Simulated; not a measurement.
# Tl4S4, r2SCAN: a self-consistent calculation at fixed positions

Program: an electronic-structure code (development build), plane waves with its own PAW datasets. The cell is strained, with displaced atoms. It was generated, and needn't be a real material.

## Input

Lengths are in Å, energies in eV and positions fractional. Keys for the starting density, mixing and convergence are left out.

```yaml
crystal:
  lattice:
    - [-3.816122, 3.751506, 3.32876]
    - [3.781384, -3.748891, 3.285991]
    - [3.84005, 3.772819, -3.325766]
  atoms:
    - { symbol: Tl, position: [0.765769, 0.264958, 0.50465] }
    - { symbol: Tl, position: [0.257883, 0.738625, 0.507718] }
    - { symbol: Tl, position: [0.239915, 0.243825, 0.007498] }
    - { symbol: Tl, position: [0.748314, 0.750949, 0.995798] }
    - { symbol: S, position: [0.687469, 0.204801, 0.865137] }
    - { symbol: S, position: [0.214796, 0.350492, 0.516252] }
    - { symbol: S, position: [0.33116, 0.818962, 0.145899] }
    - { symbol: S, position: [0.805735, 0.669096, 0.478108] }
kpoints:
  mp_grid: { grid: [4, 4, 4], shift: [0.5, 0.0, 0.0] }
magnetization:
  spin_polarized: false
scf:
  occupations: { method: cold, width: 0.0144 }
  lower_state_search: "off"
hamiltonian:
  pseudopotentials: { kind: paw }
  xc: r2scan
basis:
  ecutwfc: 500
```

## Result

- Free energy: -49459.5781 eV per cell, -6182.4473 eV per atom (its zero depends on the PAW datasets)
- Energy extrapolated to zero smearing: -49459.5781 eV per cell
- Valence electrons: 76
- k-points at the start of the run: 32
- Spin: not polarised

Electrons near each atom are the smooth valence density's integral over a sphere (radii in Å: Tl 1.40, S 1.32). The spheres may overlap, only waves up to 11 Å⁻¹ are summed, and the values aren't ionic charges.

| Atom | Electrons |
|---|---|
| Tl 1 | 11.35 |
| Tl 2 | 11.40 |
| Tl 3 | 11.20 |
| Tl 4 | 11.21 |
| S 5 | 5.26 |
| S 6 | 5.36 |
| S 7 | 5.26 |
| S 8 | 5.28 |

Long-wave Fourier components of the smooth valence density, as its integral over the cell times exp(-iG·r), in electrons:

| h k l | d, Å | Re | Im |
|---|---|---|---|
| 0 0 1 | 5.371 | -3.19 | 0.21 |
| 1 -1 0 | 5.338 | -2.99 | 1.53 |
| 1 0 -1 | 5.021 | 0.82 | 0.27 |
| 1 0 0 | 4.970 | -0.36 | 0.06 |
| 0 1 0 | 4.970 | -2.85 | 0.10 |
| 0 1 -1 | 4.966 | 2.42 | -0.06 |
| 1 -1 -1 | 3.811 | 24.9 | -0.05 |
| 1 -1 1 | 3.762 | 24.4 | -1.51 |
| 1 1 -1 | 3.307 | -17.9 | -1.74 |
| 1 0 -2 | 3.041 | 9.96 | -0.14 |
| 2 -1 -1 | 3.029 | -6.30 | 0.55 |
| 0 1 1 | 3.019 | 9.30 | -0.75 |
| 0 1 -2 | 3.016 | -7.09 | 0.15 |
| 1 0 1 | 3.006 | -6.37 | 0.55 |

This state isn't known to be the ground state.
